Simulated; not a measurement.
# Sb12Co4, a composed functional: a self-consistent calculation at fixed positions

Program: an electronic-structure code (development build), plane waves with its own PAW datasets. The cell is a slab in vacuum. It was generated, and needn't be a real material.

## Input

Lengths are in Å, energies in eV and positions fractional. Keys for the starting density, mixing and convergence are left out.

```yaml
crystal:
  lattice:
    - [7.98334, 0.0, 0.0]
    - [-2.667767, 7.53034, 0.0]
    - [0.0, 0.0, 22.46822364]
  atoms:
    - { symbol: Sb, position: [0.025899, 0.641617, 0.62168794] }
    - { symbol: Sb, position: [0.892776, 0.772335, 0.53824738] }
    - { symbol: Sb, position: [0.24294, 0.148131, 0.52931513] }
    - { symbol: Sb, position: [0.366127, 0.962501, 0.61941304] }
    - { symbol: Sb, position: [0.154106, 0.214885, 0.38433782] }
    - { symbol: Sb, position: [0.813205, 0.891839, 0.37831206] }
    - { symbol: Sb, position: [0.642894, 0.048159, 0.47362837] }
    - { symbol: Sb, position: [0.95405, 0.38605, 0.47564845] }
    - { symbol: Sb, position: [0.206993, 0.761895, 0.43016386] }
    - { symbol: Sb, position: [0.863643, 0.118065, 0.61654187] }
    - { symbol: Sb, position: [0.530053, 0.460923, 0.43188623] }
    - { symbol: Sb, position: [0.384477, 0.612742, 0.51179291] }
    - { symbol: Co, position: [0.366307, 0.10871, 0.42042677] }
    - { symbol: Co, position: [0.904112, 0.620899, 0.42002309] }
    - { symbol: Co, position: [0.151897, 0.405745, 0.57604356] }
    - { symbol: Co, position: [0.660204, 0.887756, 0.57222206] }
kpoints:
  mp_grid: { grid: [3, 3, 1], shift: [0.5, 0.5, 0.0] }
magnetization:
  spin_polarized: false
scf:
  occupations: { method: fermi_dirac, width: 0.0594 }
  lower_state_search: "off"
hamiltonian:
  pseudopotentials: { kind: paw }
  xc:
    exchange: { pbe: { weight: 1.0, kappa: 0.489, mu: 0.1419 } }
    correlation: lda
efield:
  axis: 3
  dipole_correction: true
  amplitude: -0.194
basis:
  ecutwfc: 420
```

## Result

- Free energy: -98107.2475 eV per cell, -6131.7030 eV per atom (its zero depends on the PAW datasets)
- Energy extrapolated to zero smearing: -98107.1597 eV per cell
- Valence electrons: 248
- k-points at the start of the run: 5
- Spin: not polarised

Electrons near each atom are the smooth valence density's integral over a sphere (radii in Å: Sb 1.40, Co 1.39). The spheres may overlap, only waves up to 11 Å⁻¹ are summed, and the values aren't ionic charges.

| Atom | Electrons |
|---|---|
| Sb 1 | 13.18 |
| Sb 2 | 13.18 |
| Sb 3 | 13.06 |
| Sb 4 | 13.00 |
| Sb 5 | 13.14 |
| Sb 6 | 12.99 |
| Sb 7 | 13.07 |
| Sb 8 | 13.11 |
| Sb 9 | 13.19 |
| Sb 10 | 13.11 |
| Sb 11 | 13.11 |
| Sb 12 | 13.21 |
| Co 13 | 16.75 |
| Co 14 | 16.76 |
| Co 15 | 16.55 |
| Co 16 | 16.85 |

Long-wave Fourier components of the smooth valence density, as its integral over the cell times exp(-iG·r), in electrons:

| h k l | d, Å | Re | Im |
|---|---|---|---|
| 0 0 1 | 22.468 | -214 | -0.61 |
| 0 0 2 | 11.234 | 129 | 3.87 |
| 0 1 0 | 7.530 | 18.2 | 10.9 |
| 1 0 0 | 7.525 | 25.2 | -13.3 |
| 0 0 3 | 7.489 | -31.7 | -9.56 |
| 0 1 1 | 7.140 | -17.3 | -4.20 |
| 0 1 -1 | 7.140 | -6.01 | -14.0 |
| 1 0 1 | 7.136 | -17.6 | 16.6 |
| 1 0 -1 | 7.136 | -18.7 | 7.06 |
| 1 -1 0 | 6.522 | -0.49 | 7.65 |
| 1 -1 1 | 6.264 | -18.0 | -26.5 |
| 1 -1 -1 | 6.264 | 19.6 | 11.9 |
| 0 1 2 | 6.255 | 5.13 | -4.34 |
| 0 1 -2 | 6.255 | -12.1 | 13.6 |

This state isn't known to be the ground state.
